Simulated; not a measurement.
# Ag4Ca2, a composed functional: a self-consistent calculation at fixed positions

Program: an electronic-structure code (development build), plane waves with its own PAW datasets. The cell is strained, with displaced atoms. It was generated, and needn't be a real material.

## Input

Lengths are in Å, energies in eV and positions fractional. Keys for the starting density, mixing and convergence are left out.

```yaml
crystal:
  lattice:
    - [-0.013858, 4.741844, -0.013802]
    - [3.701208, -2.393673, 4.138515]
    - [3.679121, 2.372176, -4.131175]
  atoms:
    - { symbol: Ag, position: [0.261745, 0.253187, 0.119481] }
    - { symbol: Ag, position: [0.285623, 0.847614, 0.706386] }
    - { symbol: Ag, position: [0.668784, 0.131885, 0.27883] }
    - { symbol: Ag, position: [0.651025, 0.69199, 0.88701] }
    - { symbol: Ca, position: [0.895843, 0.670589, 0.334362] }
    - { symbol: Ca, position: [0.09678, 0.352062, 0.652514] }
kpoints:
  mp_grid: { grid: [5, 3, 4], shift: [0.0, 0.0, 0.5] }
magnetization:
  spin_polarized: false
scf:
  occupations: { method: gaussian, width: 0.0351 }
  lower_state_search: "off"
hamiltonian:
  pseudopotentials: { kind: paw }
  xc: { exchange: r2scan, correlation: pbe }
basis:
  ecutwfc: 500
```

## Result

- Free energy: -34057.7359 eV per cell, -5676.2893 eV per atom (its zero depends on the PAW datasets)
- Energy extrapolated to zero smearing: -34057.7349 eV per cell
- Valence electrons: 96
- k-points at the start of the run: 30
- Spin: not polarised

Electrons near each atom are the smooth valence density's integral over a sphere (radii in Å: Ag 1.40, Ca 1.40). The spheres may overlap, only waves up to 11 Å⁻¹ are summed, and the values aren't ionic charges.

| Atom | Electrons |
|---|---|
| Ag 1 | 18.16 |
| Ag 2 | 18.12 |
| Ag 3 | 18.15 |
| Ag 4 | 18.10 |
| Ca 5 | 8.36 |
| Ca 6 | 8.40 |

Long-wave Fourier components of the smooth valence density, as the integral over the cell of the density times exp(-iG·r), in electrons:

| h k l | d, Å | Re | Im |
|---|---|---|---|
| 0 1 0 | 5.508 | 5.95 | 0.87 |
| 0 0 1 | 5.497 | 8.67 | -1.21 |
| 0 1 -1 | 4.128 | 28.3 | 3.98 |
| 1 -1 1 | 4.122 | 22.6 | 1.87 |
| 1 0 0 | 4.101 | -9.53 | -4.08 |
| 1 -1 0 | 4.000 | 1.81 | 0.85 |
| 1 0 1 | 3.979 | 4.37 | -0.97 |
| 0 1 1 | 3.690 | -35.6 | -6.76 |
| 1 -2 1 | 2.881 | 16.3 | 0.01 |
| 1 -1 2 | 2.870 | 25.4 | 4.59 |
| 1 0 -1 | 2.864 | -21.3 | 0.90 |
| 1 1 0 | 2.859 | -16.7 | -5.99 |
| 1 -2 0 | 2.758 | -29.5 | -1.69 |
| 0 2 0 | 2.754 | -30.0 | -7.44 |

This state isn't known to be the ground state.
